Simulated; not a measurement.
# La3Ga3Mg3, a composed functional: a self-consistent calculation at fixed positions

Program: an electronic-structure code (development build), plane waves with its own PAW datasets. The cell is a known structure type with other elements put in, then strained and with its atoms displaced. It was generated, and needn't be a real material.

## Input

Lengths are in Å, energies in eV and positions fractional. Keys for the starting density, mixing and convergence are left out.

```yaml
crystal:
  lattice:
    - [3.804335, 6.369431, 0.148709]
    - [-3.744198, 6.334711, 0.047274]
    - [0.061687, 0.068811, 4.566739]
  atoms:
    - { symbol: La, position: [0.564921, 0.433361, 0.532747] }
    - { symbol: La, position: [0.45061, 0.038738, 0.507138] }
    - { symbol: La, position: [0.043151, 0.54886, 0.516199] }
    - { symbol: Ga, position: [0.343214, 0.320137, 0.044469] }
    - { symbol: Ga, position: [0.672852, 0.628459, 0.004647] }
    - { symbol: Ga, position: [0.954861, 0.018894, 0.581937] }
    - { symbol: Mg, position: [0.242187, 0.762667, 0.008685] }
    - { symbol: Mg, position: [0.781904, 0.958221, 0.94756] }
    - { symbol: Mg, position: [0.994806, 0.218483, 0.00544] }
kpoints:
  mp_grid: { grid: [3, 3, 4], shift: [0.5, 0.5, 0.5] }
magnetization:
  spin_polarized: false
scf:
  occupations: { method: fermi_dirac }
  lower_state_search: "off"
hamiltonian:
  pseudopotentials: { kind: paw }
  xc: { exchange: rpw86, correlation: vwn5 }
basis:
  ecutwfc: 420
```

## Result

- Free energy: -36501.4220 eV per cell, -4055.7136 eV per atom (its zero depends on the PAW datasets)
- Energy extrapolated to zero smearing: -36501.3483 eV per cell
- Valence electrons: 102
- k-points at the start of the run: 18
- Spin: not polarised

Electrons near each atom are the smooth valence density's integral over a sphere (radii in Å: La 1.40, Ga 1.40, Mg 1.40). The spheres may overlap, only waves up to 11 Å⁻¹ are summed, and the values aren't ionic charges.

| Atom | Electrons |
|---|---|
| La 1 | 8.35 |
| La 2 | 8.32 |
| La 3 | 8.30 |
| Ga 4 | 12.28 |
| Ga 5 | 12.12 |
| Ga 6 | 12.25 |
| Mg 7 | 8.97 |
| Mg 8 | 9.21 |
| Mg 9 | 9.03 |

Long-wave Fourier components of the smooth valence density, as its integral over the cell times exp(-iG·r), in electrons:

| h k l | d, Å | Re | Im |
|---|---|---|---|
| 1 0 0 | 6.512 | 2.79 | 2.58 |
| 0 1 0 | 6.463 | 2.04 | -4.05 |
| 1 1 0 | 6.350 | 5.23 | 5.00 |
| 0 0 1 | 4.564 | 16.4 | 6.46 |
| 1 0 1 | 3.807 | -10.9 | 5.16 |
| 1 -1 0 | 3.773 | 20.1 | 6.18 |
| 1 1 1 | 3.760 | -5.14 | 0.40 |
| 0 1 -1 | 3.741 | -4.08 | -3.98 |
| 0 1 1 | 3.715 | -7.89 | 10.9 |
| 2 1 0 | 3.706 | 20.6 | -0.36 |
| 1 2 0 | 3.678 | 14.0 | 12.2 |
| 1 0 -1 | 3.671 | 2.41 | -6.94 |
| 1 1 -1 | 3.654 | -1.58 | -12.1 |
| 2 0 0 | 3.256 | 2.92 | 5.74 |

This state isn't known to be the ground state.
